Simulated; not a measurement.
# Zr4Ru8, PBE: a self-consistent calculation at fixed positions

Program: an electronic-structure code (development build), plane waves with its own PAW datasets. The cell matches entry 1539261 of the Crystallography Open Database, at 1.002 times its volume per atom.

## Input

Lengths are in Å, energies in eV and positions fractional. Keys for the starting density, mixing and convergence are left out.

```yaml
crystal:
  lattice:
    - [5.14360095, 0.0, 0.0]
    - [-2.57180048, 4.45449249, 0.0]
    - [0.0, 0.0, 8.5133049]
  atoms:
    - { symbol: Zr, position: [0.3333, 0.6667, 0.058] }
    - { symbol: Zr, position: [0.6666, 0.3333, 0.558] }
    - { symbol: Zr, position: [0.3333, 0.6667, 0.442] }
    - { symbol: Zr, position: [0.6667, 0.3334, 0.942] }
    - { symbol: Ru, position: [0.833, 0.666, 0.25], spin: 1.0 }
    - { symbol: Ru, position: [0.167, 0.833, 0.75], spin: -1.0 }
    - { symbol: Ru, position: [0.334, 0.167, 0.25], spin: 1.0 }
    - { symbol: Ru, position: [0.167, 0.334, 0.75], spin: -1.0 }
    - { symbol: Ru, position: [0.833, 0.167, 0.25], spin: 1.0 }
    - { symbol: Ru, position: [0.666, 0.833, 0.75], spin: -1.0 }
    - { symbol: Ru, position: [0.0, 0.0, 0.0], spin: 1.0 }
    - { symbol: Ru, position: [0.0, 0.0, 0.5], spin: -1.0 }
kpoints:
  mp_grid: { grid: [4, 4, 2], shift: [0.0, 0.0, 0.0] }
magnetization:
  spin_polarized: true
scf:
  occupations: { method: methfessel_paxton, width: 0.0991 }
hamiltonian:
  pseudopotentials: { kind: paw }
  xc: pbe
basis:
  ecutwfc: 420
```

## Result

- Free energy: -63768.9858 eV per cell, -5314.0822 eV per atom (its zero depends on the PAW datasets)
- Energy extrapolated to zero smearing: -63768.9815 eV per cell
- Valence electrons: 176
- k-points at the start of the run: 20
- Spin: collinear, with every site's spin moment under 0.01 μB

Electrons near each atom are the smooth valence density's integral over a sphere (radii in Å: Zr 1.40, Ru 1.40). The spheres may overlap, only waves up to 11 Å⁻¹ are summed, and the values aren't ionic charges.

| Atom | Electrons |
|---|---|
| Zr 1 | 10.06 |
| Zr 2 | 10.06 |
| Zr 3 | 10.06 |
| Zr 4 | 10.06 |
| Ru 5 | 15.45 |
| Ru 6 | 15.45 |
| Ru 7 | 15.45 |
| Ru 8 | 15.45 |
| Ru 9 | 15.45 |
| Ru 10 | 15.45 |
| Ru 11 | 15.44 |
| Ru 12 | 15.44 |

Long-wave Fourier components of the smooth valence density, as its integral over the cell times exp(-iG·r), in electrons:

| h k l | d, Å | Re | Im |
|---|---|---|---|
| 0 1 0 | 4.455 | 20.7 | 0.00 |
| 1 -1 0 | 4.455 | 20.6 | -0.01 |
| 1 0 0 | 4.455 | 20.7 | 0.00 |
| 0 0 2 | 4.257 | -24.8 | 0.00 |
| 0 1 1 | 3.947 | -11.0 | 0.00 |
| 0 1 -1 | 3.947 | 11.0 | 0.00 |
| 1 -1 1 | 3.947 | -11.0 | 0.00 |
| 1 -1 -1 | 3.947 | 11.0 | 0.00 |
| 1 0 1 | 3.947 | 11.0 | 0.00 |
| 1 0 -1 | 3.947 | -11.0 | 0.00 |
| 0 1 2 | 3.078 | 1.03 | 0.00 |
| 0 1 -2 | 3.078 | 1.03 | 0.00 |
| 1 -1 2 | 3.078 | 1.03 | 0.00 |
| 1 -1 -2 | 3.078 | 1.03 | 0.00 |

This state isn't known to be the ground state.
